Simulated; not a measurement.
# Li2GeTeO6, r2SCAN: a self-consistent calculation at fixed positions

Program: an electronic-structure code (development build), plane waves with its own PAW datasets. The cell matches entry 7710433 of the Crystallography Open Database, at 1.044 times its volume per atom.

## Input

Lengths are in Å, energies in eV and positions fractional. Keys for the starting density, mixing and convergence are left out.

```yaml
crystal:
  lattice:
    - [2.534379, 4.389669, 0.0]
    - [-2.534379, 4.389669, 0.0]
    - [0.0, -2.926446, 4.847917]
  atoms:
    - { symbol: Li, position: [0.30167, 0.30167, 0.90501] }
    - { symbol: Li, position: [0.03233, 0.03233, 0.09699] }
    - { symbol: Ge, position: [0.50701, 0.50701, 0.52103] }
    - { symbol: Te, position: [0.82695, 0.82695, 0.48085] }
    - { symbol: O, position: [0.873, 0.617, 0.725] }
    - { symbol: O, position: [0.235, 0.873, 0.725] }
    - { symbol: O, position: [0.617, 0.235, 0.725] }
    - { symbol: O, position: [0.103, 0.455, 0.275] }
    - { symbol: O, position: [0.717, 0.103, 0.275] }
    - { symbol: O, position: [0.455, 0.717, 0.275] }
kpoints:
  mp_grid: { grid: [4, 4, 4], shift: [0.0, 0.0, 0.5] }
magnetization:
  spin_polarized: false
scf:
  occupations: { method: fermi_dirac }
  lower_state_search: "off"
hamiltonian:
  pseudopotentials: { kind: paw }
  xc: r2scan
basis:
  ecutwfc: 500
```

## Result

- Free energy: -15121.2054 eV per cell, -1512.1205 eV per atom (its zero depends on the PAW datasets)
- Energy extrapolated to zero smearing: -15121.2054 eV per cell
- Valence electrons: 72
- k-points at the start of the run: 12
- Spin: not polarised

Electrons near each atom are the smooth valence density's integral over a sphere (radii in Å: Li 1.40, Ge 1.40, Te 1.40, O 0.95). The spheres may overlap, only waves up to 11 Å⁻¹ are summed, and the values aren't ionic charges.

| Atom | Electrons |
|---|---|
| Li 1 | 2.93 |
| Li 2 | 2.99 |
| Ge 3 | 14.12 |
| Te 4 | 15.15 |
| O 5 | 5.78 |
| O 6 | 5.78 |
| O 7 | 5.78 |
| O 8 | 5.78 |
| O 9 | 5.78 |
| O 10 | 5.78 |

Long-wave Fourier components of the smooth valence density, as its integral over the cell times exp(-iG·r), in electrons:

| h k l | d, Å | Re | Im |
|---|---|---|---|
| 0 0 1 | 4.848 | -24.9 | 0.05 |
| 1 1 -1 | 4.202 | -5.89 | -10.6 |
| 0 1 0 | 4.202 | -5.89 | 10.6 |
| 1 0 0 | 4.202 | -5.89 | 10.6 |
| 0 1 -1 | 3.758 | 6.36 | -10.7 |
| 1 0 -1 | 3.758 | 6.36 | -10.7 |
| 1 1 0 | 3.758 | 6.36 | 10.7 |
| 1 1 -2 | 2.800 | 6.59 | 11.2 |
| 0 1 1 | 2.800 | 6.59 | -11.2 |
| 1 0 1 | 2.800 | 6.59 | -11.2 |
| 1 2 -1 | 2.534 | 8.47 | 0.09 |
| 2 1 -1 | 2.534 | 8.47 | -0.09 |
| 1 -1 0 | 2.534 | 8.47 | 0.09 |
| 0 1 -2 | 2.425 | -3.21 | 3.90 |

This state isn't known to be the ground state.
